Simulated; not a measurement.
# Cr2F6, PBE +U: a self-consistent calculation at fixed positions

Program: an electronic-structure code (development build), plane waves with its own PAW datasets. The cell is a crystal's, with a point defect. It was generated, and needn't be a real material.

## Input

Lengths are in Å, energies in eV and positions fractional. Keys for the starting density, mixing and convergence are left out.

```yaml
crystal:
  lattice:
    - [-0.005963, 5.433141, -0.010602]
    - [5.420662, -0.005963, -0.022647]
    - [2.724626, 2.721677, -4.168509]
  atoms:
    - { symbol: Cr, position: [0.949358, 0.039516, 0.954689], spin: 3.0 }
    - { symbol: Cr, position: [0.535369, 0.494114, 0.016472], spin: -3.0 }
    - { symbol: F, position: [0.23892, 0.270242, 0.988268], spin: 0.0 }
    - { symbol: F, position: [0.200313, 0.753946, 0.036938], spin: 0.0 }
    - { symbol: F, position: [0.715184, 0.744333, 0.995035], spin: 0.0 }
    - { symbol: F, position: [0.754543, 0.223651, 0.033577], spin: 0.0 }
    - { symbol: F, position: [0.197508, 0.228428, 0.562837], spin: 0.0 }
    - { symbol: F, position: [0.786419, 0.811263, 0.450367], spin: 0.0 }
kpoints:
  mp_grid: { grid: [4, 4, 4], shift: [0.5, 0.0, 0.0] }
magnetization:
  spin_polarized: true
scf:
  occupations: { method: fermi_dirac, width: 0.0695 }
hamiltonian:
  pseudopotentials: { kind: paw }
  xc: pbe
  hubbard:
    projectors: all-electron-ortho-atomic
    sites: [{ species: Cr, l: d, u_eff: 6.28 }]
    double_counting: amf
basis:
  ecutwfc: 420
```

## Result

- Free energy: -11609.6402 eV per cell, -1451.2050 eV per atom (its zero depends on the PAW datasets)
- Energy extrapolated to zero smearing: -11609.6402 eV per cell
- Valence electrons: 70
- k-points at the start of the run: 32
- Spin: collinear
- Total spin moment of the cell: about 0.0 μB

Electrons near each atom are the smooth valence density's integral over a sphere (radii in Å: Cr 1.40, F 0.96). The spheres may overlap, only waves up to 11 Å⁻¹ are summed, and the values aren't ionic charges. The spin moments are the program's own, from other spheres that don't overlap.

| Atom | Electrons | Spin moment, μB |
|---|---|---|
| Cr 1 | 15.99 | 0.56 |
| Cr 2 | 14.15 | -0.56 |
| F 3 | 6.68 | -0.03 |
| F 4 | 6.67 | -0.01 |
| F 5 | 6.94 | -0.08 |
| F 6 | 7.06 | 0.05 |
| F 7 | 6.83 | 0.03 |
| F 8 | 6.65 | -0.01 |

Long-wave Fourier components of the smooth valence density, as its integral over the cell times exp(-iG·r), in electrons:

| h k l | d, Å | Re | Im |
|---|---|---|---|
| 0 1 1 | 4.556 | 1.83 | 0.66 |
| 1 0 1 | 4.554 | 1.01 | 9.07 |
| 1 0 0 | 4.538 | 4.56 | 6.01 |
| 0 1 0 | 4.522 | 3.15 | -3.26 |
| 0 0 1 | 4.152 | 33.7 | 0.33 |
| 1 -1 0 | 3.842 | 31.0 | 6.51 |
| 1 1 1 | 3.833 | 31.7 | -2.61 |
| 1 1 2 | 2.829 | 4.86 | -0.95 |
| 1 -1 -1 | 2.824 | 8.25 | -2.59 |
| 1 -1 1 | 2.815 | 4.16 | 6.23 |
| 1 1 0 | 2.804 | 8.24 | 0.81 |
| 2 0 1 | 2.716 | 3.08 | -1.01 |
| 0 2 1 | 2.710 | 6.41 | -3.79 |
| 0 1 2 | 2.473 | -3.74 | 4.36 |

This state isn't known to be the ground state.
